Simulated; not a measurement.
# RbLaS2, a composed functional: a self-consistent calculation at fixed positions

Program: an electronic-structure code (development build), plane waves with its own PAW datasets. The cell is a known structure type with other elements put in, then strained and with its atoms displaced. It was generated, and needn't be a real material.

## Input

Lengths are in Å, energies in eV and positions fractional. Keys for the starting density, mixing and convergence are left out.

```yaml
crystal:
  lattice:
    - [2.022904, 3.363973, -0.016148]
    - [-2.097023, 3.406765, -0.003376]
    - [-0.000478, -2.279137, 7.832964]
  atoms:
    - { symbol: Rb, position: [0.954658, 0.016919, 0.012579] }
    - { symbol: La, position: [0.484292, 0.530503, 0.493262] }
    - { symbol: S, position: [0.226341, 0.228627, 0.692367] }
    - { symbol: S, position: [0.761984, 0.769866, 0.305882] }
kpoints:
  mp_grid: { grid: [5, 5, 3], shift: [0.5, 0.0, 0.5] }
magnetization:
  spin_polarized: false
scf:
  occupations: { method: gaussian, width: 0.0613 }
  lower_state_search: "off"
hamiltonian:
  pseudopotentials: { kind: paw }
  xc: { exchange: { b88: 0.71, slater: 0.29 }, correlation: pbe }
basis:
  ecutwfc: 420
```

## Result

- Free energy: -11221.7379 eV per cell, -2805.4345 eV per atom (its zero depends on the PAW datasets)
- Energy extrapolated to zero smearing: -11221.7379 eV per cell
- Valence electrons: 32
- k-points at the start of the run: 38
- Spin: not polarised

Electrons near each atom are the smooth valence density's integral over a sphere (radii in Å: Rb 1.40, La 1.40, S 1.32). The spheres may overlap, only waves up to 11 Å⁻¹ are summed, and the values aren't ionic charges.

| Atom | Electrons |
|---|---|
| Rb 1 | 7.48 |
| La 2 | 8.34 |
| S 3 | 5.39 |
| S 4 | 5.47 |

Long-wave Fourier components of the smooth valence density, as its integral over the cell times exp(-iG·r), in electrons:

| h k l | d, Å | Re | Im |
|---|---|---|---|
| 0 0 1 | 7.826 | -5.29 | -0.99 |
| 0 0 2 | 3.913 | 5.31 | -0.43 |
| 0 1 0 | 3.514 | 0.88 | 0.47 |
| 1 0 0 | 3.444 | 0.55 | 0.93 |
| 0 1 -1 | 3.398 | 3.21 | -1.28 |
| 1 1 -1 | 3.353 | 0.66 | 1.89 |
| 1 0 -1 | 3.349 | 3.02 | 1.78 |
| 1 1 0 | 3.247 | 3.17 | 0.13 |
| 0 1 1 | 3.043 | 13.2 | -1.33 |
| 1 0 1 | 2.986 | 12.8 | 1.61 |
| 1 1 -2 | 2.940 | 12.3 | 0.80 |
| 0 1 -2 | 2.830 | 3.01 | 1.18 |
| 1 0 -2 | 2.810 | 2.55 | 1.64 |
| 1 1 1 | 2.738 | 2.75 | 0.68 |

This state isn't known to be the ground state.
